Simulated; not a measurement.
# Li5AlAg2Ge2B, r2SCAN: a self-consistent calculation at fixed positions

Program: an electronic-structure code (development build), plane waves with its own PAW datasets. The cell is a stack of two films. It was generated, and needn't be a real material.

## Input

Lengths are in Å, energies in eV and positions fractional. Keys for the starting density, mixing and convergence are left out.

```yaml
crystal:
  lattice:
    - [4.478714, -0.085005, 0.016818]
    - [-2.312973, 4.005063, -0.04244]
    - [0.040425, -0.094454, 11.356055]
  atoms:
    - { symbol: Li, position: [0.194008, 0.860881, 0.213646] }
    - { symbol: Al, position: [0.526271, 0.518333, 0.036193] }
    - { symbol: Ag, position: [0.884718, 0.180276, 0.137266] }
    - { symbol: Ag, position: [0.513184, 0.486683, 0.302741] }
    - { symbol: Ge, position: [0.592241, 0.542384, 0.828723] }
    - { symbol: Ge, position: [0.604703, 0.547045, 0.593193] }
    - { symbol: B, position: [0.275038, 0.923041, 0.89994] }
    - { symbol: Li, position: [0.24508, 0.859062, 0.421961] }
    - { symbol: Li, position: [0.93072, 0.226581, 0.762125] }
    - { symbol: Li, position: [0.217336, 0.853722, 0.694203] }
    - { symbol: Li, position: [0.909943, 0.201854, 0.483097] }
kpoints:
  mp_grid: { grid: [5, 5, 2], shift: [0.0, 0.0, 0.0] }
magnetization:
  spin_polarized: false
scf:
  occupations: { method: fermi_dirac }
  lower_state_search: "off"
hamiltonian:
  pseudopotentials: { kind: paw }
  xc: r2scan
basis:
  ecutwfc: 500
```

## Result

- Free energy: -25533.5023 eV per cell, -2321.2275 eV per atom (its zero depends on the PAW datasets)
- Energy extrapolated to zero smearing: -25533.4356 eV per cell
- Valence electrons: 87
- k-points at the start of the run: 26
- Spin: not polarised

Electrons near each atom are the smooth valence density's integral over a sphere (radii in Å: Li 1.40, Al 1.40, Ag 1.40, Ge 1.40, B 1.15). The spheres may overlap, only waves up to 11 Å⁻¹ are summed, and the values aren't ionic charges.

| Atom | Electrons |
|---|---|
| Li 1 | 2.70 |
| Al 2 | 1.87 |
| Ag 3 | 18.02 |
| Ag 4 | 17.97 |
| Ge 5 | 12.92 |
| Ge 6 | 12.75 |
| B 7 | 2.11 |
| Li 8 | 2.54 |
| Li 9 | 2.61 |
| Li 10 | 2.77 |
| Li 11 | 2.52 |

Long-wave Fourier components of the smooth valence density, as its integral over the cell times exp(-iG·r), in electrons:

| h k l | d, Å | Re | Im |
|---|---|---|---|
| 0 0 1 | 11.355 | 0.57 | -9.79 |
| 0 0 2 | 5.677 | -18.1 | -5.70 |
| 1 -1 0 | 3.961 | 26.2 | 2.13 |
| 0 1 0 | 3.960 | -24.3 | -6.74 |
| 1 0 0 | 3.836 | -17.8 | 17.9 |
| 0 0 3 | 3.785 | -10.9 | 7.12 |
| 0 1 -1 | 3.759 | 24.2 | -3.14 |
| 1 -1 1 | 3.757 | 2.83 | 13.1 |
| 1 -1 -1 | 3.723 | -20.2 | 6.39 |
| 0 1 1 | 3.720 | -2.42 | -13.7 |
| 1 0 -1 | 3.637 | 12.8 | 8.70 |
| 1 0 1 | 3.632 | 10.6 | -2.98 |
| 0 1 -2 | 3.274 | 20.3 | 12.8 |
| 1 -1 2 | 3.271 | 3.10 | 11.6 |

This state isn't known to be the ground state.
